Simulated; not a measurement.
# Ga2Si6, PBE: a self-consistent calculation at fixed positions

Program: an electronic-structure code (development build), plane waves with its own PAW datasets. The cell is a known structure type with other elements put in, then strained and with its atoms displaced. It was generated, and needn't be a real material.

## Input

Lengths are in Å, energies in eV and positions fractional. Keys for the starting density, mixing and convergence are left out.

```yaml
crystal:
  lattice:
    - [4.87695, 0.000869, -0.002194]
    - [0.000869, 4.872062, -0.001506]
    - [-0.002194, -0.001506, 4.866175]
  atoms:
    - { symbol: Ga, position: [0.982313, 0.011587, 0.011269] }
    - { symbol: Ga, position: [0.484087, 0.464427, 0.531269] }
    - { symbol: Si, position: [0.238955, 0.02452, 0.487604] }
    - { symbol: Si, position: [0.529617, 0.763432, 0.998414] }
    - { symbol: Si, position: [0.750738, 0.989404, 0.470537] }
    - { symbol: Si, position: [0.521471, 0.25528, 0.014167] }
    - { symbol: Si, position: [0.978816, 0.552366, 0.743772] }
    - { symbol: Si, position: [0.970366, 0.519416, 0.251426] }
kpoints:
  mp_grid: { grid: [4, 4, 4], shift: [0.5, 0.5, 0.5] }
magnetization:
  spin_polarized: false
scf:
  occupations: { method: fermi_dirac }
  lower_state_search: "off"
hamiltonian:
  pseudopotentials: { kind: paw }
  xc: pbe
basis:
  ecutwfc: 420
```

## Result

- Free energy: -11376.1489 eV per cell, -1422.0186 eV per atom (its zero depends on the PAW datasets)
- Energy extrapolated to zero smearing: -11376.1018 eV per cell
- Valence electrons: 50
- k-points at the start of the run: 32
- Spin: not polarised

Electrons near each atom are the smooth valence density's integral over a sphere (radii in Å: Ga 1.40, Si 1.40). The spheres may overlap, only waves up to 11 Å⁻¹ are summed, and the values aren't ionic charges.

| Atom | Electrons |
|---|---|
| Ga 1 | 12.36 |
| Ga 2 | 12.29 |
| Si 3 | 3.43 |
| Si 4 | 3.47 |
| Si 5 | 3.53 |
| Si 6 | 3.49 |
| Si 7 | 3.47 |
| Si 8 | 3.46 |

Long-wave Fourier components of the smooth valence density, as its integral over the cell times exp(-iG·r), in electrons:

| h k l | d, Å | Re | Im |
|---|---|---|---|
| 1 0 0 | 4.877 | 0.17 | 1.73 |
| 0 1 0 | 4.872 | 0.50 | -2.38 |
| 0 0 1 | 4.866 | 0.10 | 0.53 |
| 1 1 0 | 3.447 | 15.6 | 3.72 |
| 1 0 -1 | 3.446 | 15.5 | 4.98 |
| 1 -1 0 | 3.446 | 16.9 | -0.50 |
| 0 1 -1 | 3.444 | 16.3 | 4.39 |
| 1 0 1 | 3.443 | 16.5 | 0.05 |
| 0 1 1 | 3.442 | 16.1 | -1.33 |
| 1 1 -1 | 2.814 | 1.23 | -3.37 |
| 1 -1 -1 | 2.813 | -0.62 | 1.56 |
| 1 -1 1 | 2.812 | 0.30 | 3.78 |
| 1 1 1 | 2.812 | 0.09 | -1.36 |
| 2 0 0 | 2.438 | 16.5 | 3.32 |

This state isn't known to be the ground state.
